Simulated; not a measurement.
# Mo2Co4, PBE: a self-consistent calculation at fixed positions

Program: an electronic-structure code (development build), plane waves with its own PAW datasets. The cell is a known structure type with other elements put in, at an estimated volume. It was generated, and needn't be a real material.

## Input

Lengths are in Å, energies in eV and positions fractional. Keys for the starting density, mixing and convergence are left out.

```yaml
crystal:
  lattice:
    - [0.0, 3.289401, 3.289401]
    - [3.289401, 0.0, 3.289401]
    - [3.289401, 3.289401, 0.0]
  atoms:
    - { symbol: Mo, position: [0.0, 0.0, 0.0] }
    - { symbol: Mo, position: [0.25, 0.25, 0.25] }
    - { symbol: Co, position: [0.625, 0.625, 0.625] }
    - { symbol: Co, position: [0.125, 0.625, 0.625] }
    - { symbol: Co, position: [0.625, 0.625, 0.125] }
    - { symbol: Co, position: [0.625, 0.125, 0.625] }
kpoints:
  mp_grid: { grid: [5, 5, 5], shift: [0.0, 0.0, 0.0] }
magnetization:
  spin_polarized: false
scf:
  occupations: { method: fermi_dirac }
  lower_state_search: "off"
hamiltonian:
  pseudopotentials: { kind: paw }
  xc: pbe
basis:
  ecutwfc: 420
```

## Result

- Free energy: -30416.5860 eV per cell, -5069.4310 eV per atom (its zero depends on the PAW datasets)
- Energy extrapolated to zero smearing: -30416.4107 eV per cell
- Valence electrons: 96
- k-points at the start of the run: 10
- Spin: not polarised

Electrons near each atom are the smooth valence density's integral over a sphere (radii in Å: Mo 1.40, Co 1.39). The spheres may overlap, only waves up to 11 Å⁻¹ are summed, and the values aren't ionic charges.

| Atom | Electrons |
|---|---|
| Mo 1 | 12.68 |
| Mo 2 | 12.68 |
| Co 3 | 17.36 |
| Co 4 | 17.36 |
| Co 5 | 17.36 |
| Co 6 | 17.36 |

Long-wave Fourier components of the smooth valence density, as its integral over the cell times exp(-iG·r), in electrons:

| h k l | d, Å | Re | Im |
|---|---|---|---|
| 0 0 1 | 3.798 | -10.3 | 10.3 |
| 0 1 0 | 3.798 | -10.3 | 10.3 |
| 1 0 0 | 3.798 | -10.3 | 10.3 |
| 1 1 1 | 3.798 | -10.3 | -10.3 |
| 0 1 -1 | 2.326 | 11.1 | 0.00 |
| 1 0 -1 | 2.326 | 11.1 | 0.00 |
| 1 1 2 | 2.326 | 11.1 | 0.00 |
| 1 2 1 | 2.326 | 11.1 | 0.00 |
| 1 -1 0 | 2.326 | 11.1 | 0.00 |
| 2 1 1 | 2.326 | 11.1 | 0.00 |
| 0 1 2 | 1.984 | 17.6 | 17.6 |
| 0 2 1 | 1.984 | 17.6 | 17.6 |
| 1 0 2 | 1.984 | 17.6 | 17.6 |
| 1 2 2 | 1.984 | 17.6 | -17.6 |

This state isn't known to be the ground state.
